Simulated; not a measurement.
# Te4Au2I2, a composed functional: a self-consistent calculation at fixed positions

Program: an electronic-structure code (development build), plane waves with its own PAW datasets. The cell is strained, with displaced atoms. It was generated, and needn't be a real material.

## Input

Lengths are in Å, energies in eV and positions fractional. Keys for the starting density, mixing and convergence are left out.

```yaml
crystal:
  lattice:
    - [3.995629, -0.083703, 0.003015]
    - [-0.259591, 12.268822, -0.220531]
    - [0.003524, -0.083118, 4.728441]
  atoms:
    - { symbol: Te, position: [0.533516, 0.076979, 0.178078] }
    - { symbol: Te, position: [0.473983, 0.426371, 0.10716] }
    - { symbol: Te, position: [0.414428, 0.902352, 0.82505] }
    - { symbol: Te, position: [0.522127, 0.562248, 0.844451] }
    - { symbol: Au, position: [0.031467, 0.990684, 0.520776] }
    - { symbol: Au, position: [0.979204, 0.492476, 0.595025] }
    - { symbol: I, position: [0.02569, 0.214886, 0.721244] }
    - { symbol: I, position: [0.014377, 0.7701, 0.229864] }
kpoints:
  mp_grid: { grid: [3, 1, 3], shift: [0, 0, 0] }
magnetization:
  spin_polarized: false
scf:
  occupations: { method: methfessel_paxton, width: 0.2482 }
hamiltonian:
  pseudopotentials: { kind: paw }
  xc: { exchange: pbe, correlation: pbe, exx: { coeff: 0.139 } }
basis:
  ecutwfc: 420
```

## Result

The hybrid ran on the mesh above. Its free energy and density were then corrected to a 5×2×4 mesh, by adding the change that a PBE run showed between the two meshes.

- Free energy: -69250.6714 eV per cell, -8656.3339 eV per atom (its zero depends on the PAW datasets)
- Valence electrons: 136
- k-points at the start of the run: 5
- Spin: not polarised

Electrons near each atom are the smooth valence density's integral over a sphere (radii in Å: Te 1.40, Au 1.40, I 1.40). The spheres may overlap, only waves up to 11 Å⁻¹ are summed, and the values aren't ionic charges.

| Atom | Electrons |
|---|---|
| Te 1 | 14.03 |
| Te 2 | 14.55 |
| Te 3 | 14.16 |
| Te 4 | 14.84 |
| Au 5 | 18.03 |
| Au 6 | 18.06 |
| I 7 | 15.09 |
| I 8 | 15.10 |

Long-wave Fourier components of the smooth valence density, as its integral over the cell times exp(-iG·r), in electrons:

| h k l | d, Å | Re | Im |
|---|---|---|---|
| 0 1 0 | 12.255 | 3.87 | 1.14 |
| 0 2 0 | 6.128 | 35.9 | 3.81 |
| 0 0 1 | 4.726 | -0.91 | 13.0 |
| 0 1 -1 | 4.463 | -15.7 | 11.4 |
| 0 1 1 | 4.358 | -0.99 | -5.90 |
| 0 3 0 | 4.085 | -20.7 | -2.29 |
| 1 0 0 | 3.993 | 9.10 | -7.77 |
| 1 -1 0 | 3.844 | 4.24 | -8.25 |
| 0 2 -1 | 3.808 | -12.2 | -8.49 |
| 1 1 0 | 3.750 | 8.85 | -6.75 |
| 0 2 1 | 3.680 | -8.74 | 12.1 |
| 1 -2 0 | 3.412 | -26.1 | 1.44 |
| 1 2 0 | 3.283 | -8.66 | 0.93 |
| 0 3 -1 | 3.146 | 42.3 | 7.16 |

This state isn't known to be the ground state.
